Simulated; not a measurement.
# Tm4Re2Pd4, PBE: a self-consistent calculation at fixed positions

Program: an electronic-structure code (development build), plane waves with its own PAW datasets. The cell is a known structure type with other elements put in, then strained and with its atoms displaced. It was generated, and needn't be a real material.

## Input

Lengths are in Å, energies in eV and positions fractional. Keys for the starting density, mixing and convergence are left out.

```yaml
crystal:
  lattice:
    - [7.030186, 0.024883, -0.055536]
    - [0.024883, 7.223218, -0.020882]
    - [-0.025886, -0.009733, 3.350016]
  atoms:
    - { symbol: Tm, position: [0.170554, 0.673293, 0.514946] }
    - { symbol: Tm, position: [0.318637, 0.182935, 0.524128] }
    - { symbol: Tm, position: [0.826359, 0.320926, 0.515056] }
    - { symbol: Tm, position: [0.669517, 0.837308, 0.502109] }
    - { symbol: Re, position: [0.013762, 0.995329, 0.010143] }
    - { symbol: Re, position: [0.492885, 0.50759, 0.002144] }
    - { symbol: Pd, position: [0.360529, 0.86583, 0.037144] }
    - { symbol: Pd, position: [0.114395, 0.378292, 0.022097] }
    - { symbol: Pd, position: [0.624744, 0.116276, 0.010053] }
    - { symbol: Pd, position: [0.874574, 0.626982, 0.024335] }
kpoints:
  mp_grid: { grid: [3, 3, 5], shift: [0.0, 0.5, 0.0] }
magnetization:
  spin_polarized: false
scf:
  occupations: { method: fermi_dirac }
  lower_state_search: "off"
hamiltonian:
  pseudopotentials: { kind: paw }
  xc: pbe
basis:
  ecutwfc: 420
```

## Result

- Free energy: -101271.1230 eV per cell, -10127.1123 eV per atom (its zero depends on the PAW datasets)
- Energy extrapolated to zero smearing: -101270.3964 eV per cell
- Valence electrons: 194
- k-points at the start of the run: 23
- Spin: not polarised

Electrons near each atom are the smooth valence density's integral over a sphere (radii in Å: Tm 1.40, Re 1.40, Pd 1.40). The spheres may overlap, only waves up to 11 Å⁻¹ are summed, and the values aren't ionic charges.

| Atom | Electrons |
|---|---|
| Tm 1 | 21.39 |
| Tm 2 | 21.27 |
| Tm 3 | 21.27 |
| Tm 4 | 21.29 |
| Re 5 | 13.52 |
| Re 6 | 13.46 |
| Pd 7 | 17.78 |
| Pd 8 | 17.85 |
| Pd 9 | 17.75 |
| Pd 10 | 17.75 |

Long-wave Fourier components of the smooth valence density, as its integral over the cell times exp(-iG·r), in electrons:

| h k l | d, Å | Re | Im |
|---|---|---|---|
| 0 1 0 | 7.223 | 0.61 | 1.14 |
| 1 0 0 | 7.029 | 2.58 | -2.47 |
| 1 1 0 | 5.055 | -21.7 | 0.55 |
| 1 -1 0 | 5.020 | -24.4 | 2.59 |
| 0 2 0 | 3.611 | -20.7 | 1.34 |
| 2 0 0 | 3.515 | -21.2 | -2.78 |
| 0 0 1 | 3.350 | 1.49 | -2.19 |
| 1 2 0 | 3.221 | -13.3 | 3.03 |
| 1 -2 0 | 3.203 | 11.4 | 2.53 |
| 2 1 0 | 3.169 | 9.81 | -4.00 |
| 2 -1 0 | 3.152 | -16.5 | -5.46 |
| 0 1 -1 | 3.045 | -4.50 | 3.23 |
| 1 0 -1 | 3.042 | 0.12 | -0.46 |
| 0 1 1 | 3.032 | 3.02 | 2.02 |

This state isn't known to be the ground state.
